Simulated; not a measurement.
# Ge4Rh4Dy4, r2SCAN: a self-consistent calculation at fixed positions

Program: an electronic-structure code (development build), plane waves with its own PAW datasets. The cell is a known structure type with other elements put in, then strained and with its atoms displaced. It was generated, and needn't be a real material.

## Input

Lengths are in Å, energies in eV and positions fractional. Keys for the starting density, mixing and convergence are left out.

```yaml
crystal:
  lattice:
    - [7.044006, 0.070862, 0.005826]
    - [0.041226, 4.069033, 0.01299]
    - [0.006699, 0.025676, 8.005788]
  atoms:
    - { symbol: Ge, position: [0.265858, 0.27341, 0.382317] }
    - { symbol: Ge, position: [0.235453, 0.780251, 0.86642] }
    - { symbol: Ge, position: [0.76415, 0.24864, 0.118379] }
    - { symbol: Ge, position: [0.747917, 0.767789, 0.635964] }
    - { symbol: Rh, position: [0.130091, 0.238125, 0.056325] }
    - { symbol: Rh, position: [0.381247, 0.768196, 0.579973] }
    - { symbol: Rh, position: [0.601973, 0.276567, 0.418096] }
    - { symbol: Rh, position: [0.887786, 0.770708, 0.925297] }
    - { symbol: Dy, position: [0.003208, 0.274286, 0.66532] }
    - { symbol: Dy, position: [0.492205, 0.772308, 0.182669] }
    - { symbol: Dy, position: [0.519881, 0.198762, 0.832076] }
    - { symbol: Dy, position: [0.994195, 0.765546, 0.351255] }
kpoints:
  mp_grid: { grid: [3, 5, 3], shift: [0.5, 0.0, 0.5] }
magnetization:
  spin_polarized: false
scf:
  occupations: { method: fermi_dirac }
  lower_state_search: standard
hamiltonian:
  pseudopotentials: { kind: paw }
  xc: r2scan
basis:
  ecutwfc: 500
```

## Result

- Free energy: -85335.2366 eV per cell, -7111.2697 eV per atom (its zero depends on the PAW datasets)
- Energy extrapolated to zero smearing: -85334.6357 eV per cell
- Valence electrons: 204
- k-points at the start of the run: 23
- Spin: not polarised

Electrons near each atom are the smooth valence density's integral over a sphere (radii in Å: Ge 1.40, Rh 1.40, Dy 1.40). The spheres may overlap, only waves up to 11 Å⁻¹ are summed, and the values aren't ionic charges.

| Atom | Electrons |
|---|---|
| Ge 1 | 13.26 |
| Ge 2 | 13.27 |
| Ge 3 | 13.13 |
| Ge 4 | 13.25 |
| Rh 5 | 16.21 |
| Rh 6 | 16.31 |
| Rh 7 | 16.30 |
| Rh 8 | 16.34 |
| Dy 9 | 17.98 |
| Dy 10 | 17.92 |
| Dy 11 | 17.96 |
| Dy 12 | 17.93 |

Long-wave Fourier components of the smooth valence density, as its integral over the cell times exp(-iG·r), in electrons:

| h k l | d, Å | Re | Im |
|---|---|---|---|
| 0 0 1 | 8.006 | -2.23 | 3.75 |
| 1 0 0 | 7.043 | -0.39 | -0.80 |
| 1 0 1 | 5.292 | 6.94 | 6.58 |
| 1 0 -1 | 5.284 | 8.57 | -2.93 |
| 0 1 0 | 4.068 | 9.93 | 0.56 |
| 0 0 2 | 4.003 | 1.18 | 5.07 |
| 0 1 1 | 3.636 | 4.05 | 1.65 |
| 0 1 -1 | 3.618 | 11.9 | -7.64 |
| 1 1 0 | 3.554 | -4.24 | 1.58 |
| 2 0 0 | 3.522 | 19.3 | 0.45 |
| 1 -1 0 | 3.492 | -4.57 | -2.40 |
| 1 0 2 | 3.482 | 21.2 | -3.58 |
| 1 0 -2 | 3.478 | -6.49 | -3.63 |
| 1 1 1 | 3.256 | 1.80 | -7.25 |

This state isn't known to be the ground state.
